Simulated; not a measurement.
# MnNbV2O7, PBE: a self-consistent calculation at fixed positions

Program: an electronic-structure code (development build), plane waves with its own PAW datasets. The cell is a crystal's, with a point defect. It was generated, and needn't be a real material.

## Input

Lengths are in Å, energies in eV and positions fractional. Keys for the starting density, mixing and convergence are left out.

```yaml
crystal:
  lattice:
    - [3.394948, 4.385364, -0.040717]
    - [3.527479, -4.487495, -0.002796]
    - [1.234333, 0.003243, -4.989278]
  atoms:
    - { symbol: Mn, position: [0.309202, 0.690487, 0.500021] }
    - { symbol: Nb, position: [0.684419, 0.303694, 0.503083] }
    - { symbol: V, position: [0.237555, 0.236093, 0.097269] }
    - { symbol: V, position: [0.76554, 0.758116, 0.90467] }
    - { symbol: O, position: [0.999368, 0.00377, 0.997541] }
    - { symbol: O, position: [0.411564, 0.409414, 0.785735] }
    - { symbol: O, position: [0.587515, 0.593078, 0.219079] }
    - { symbol: O, position: [0.397167, 0.072431, 0.285644] }
    - { symbol: O, position: [0.928398, 0.614141, 0.712173] }
    - { symbol: O, position: [0.605438, 0.931077, 0.706582] }
    - { symbol: O, position: [0.066149, 0.389788, 0.282117] }
kpoints:
  mp_grid: { grid: [4, 4, 4], shift: [0.5, 0.5, 0.5] }
magnetization:
  spin_polarized: false
scf:
  occupations: { method: fermi_dirac }
  lower_state_search: "off"
hamiltonian:
  pseudopotentials: { kind: paw }
  xc: pbe
basis:
  ecutwfc: 420
```

## Result

- Free energy: -18250.2484 eV per cell, -1659.1135 eV per atom (its zero depends on the PAW datasets)
- Energy extrapolated to zero smearing: -18249.9928 eV per cell
- Valence electrons: 96
- k-points at the start of the run: 32
- Spin: not polarised

Electrons near each atom are the smooth valence density's integral over a sphere (radii in Å: Mn 1.40, Nb 1.40, V 1.40, O 0.95). The spheres may overlap, only waves up to 11 Å⁻¹ are summed, and the values aren't ionic charges.

| Atom | Electrons |
|---|---|
| Mn 1 | 14.06 |
| Nb 2 | 11.04 |
| V 3 | 14.27 |
| V 4 | 14.20 |
| O 5 | 5.69 |
| O 6 | 5.72 |
| O 7 | 5.71 |
| O 8 | 5.69 |
| O 9 | 5.73 |
| O 10 | 5.68 |
| O 11 | 5.72 |

Long-wave Fourier components of the smooth valence density, as its integral over the cell times exp(-iG·r), in electrons:

| h k l | d, Å | Re | Im |
|---|---|---|---|
| 0 1 0 | 5.431 | -8.72 | 2.61 |
| 1 0 0 | 5.272 | -9.40 | -2.74 |
| 0 0 1 | 4.981 | -2.36 | 0.02 |
| 1 -1 0 | 4.435 | 11.2 | 1.70 |
| 0 1 1 | 4.088 | -5.08 | -3.40 |
| 1 0 1 | 4.044 | -3.63 | 3.09 |
| 0 1 -1 | 3.360 | 24.8 | -3.48 |
| 1 1 0 | 3.353 | -8.70 | 0.46 |
| 1 -1 1 | 3.327 | 37.1 | -2.59 |
| 1 0 -1 | 3.307 | 25.8 | 3.06 |
| 1 -1 -1 | 3.298 | 35.5 | -2.81 |
| 1 1 1 | 3.167 | -35.8 | -0.33 |
| 1 -2 0 | 2.737 | 9.71 | 1.45 |
| 0 2 0 | 2.716 | -12.8 | -3.80 |

This state isn't known to be the ground state.
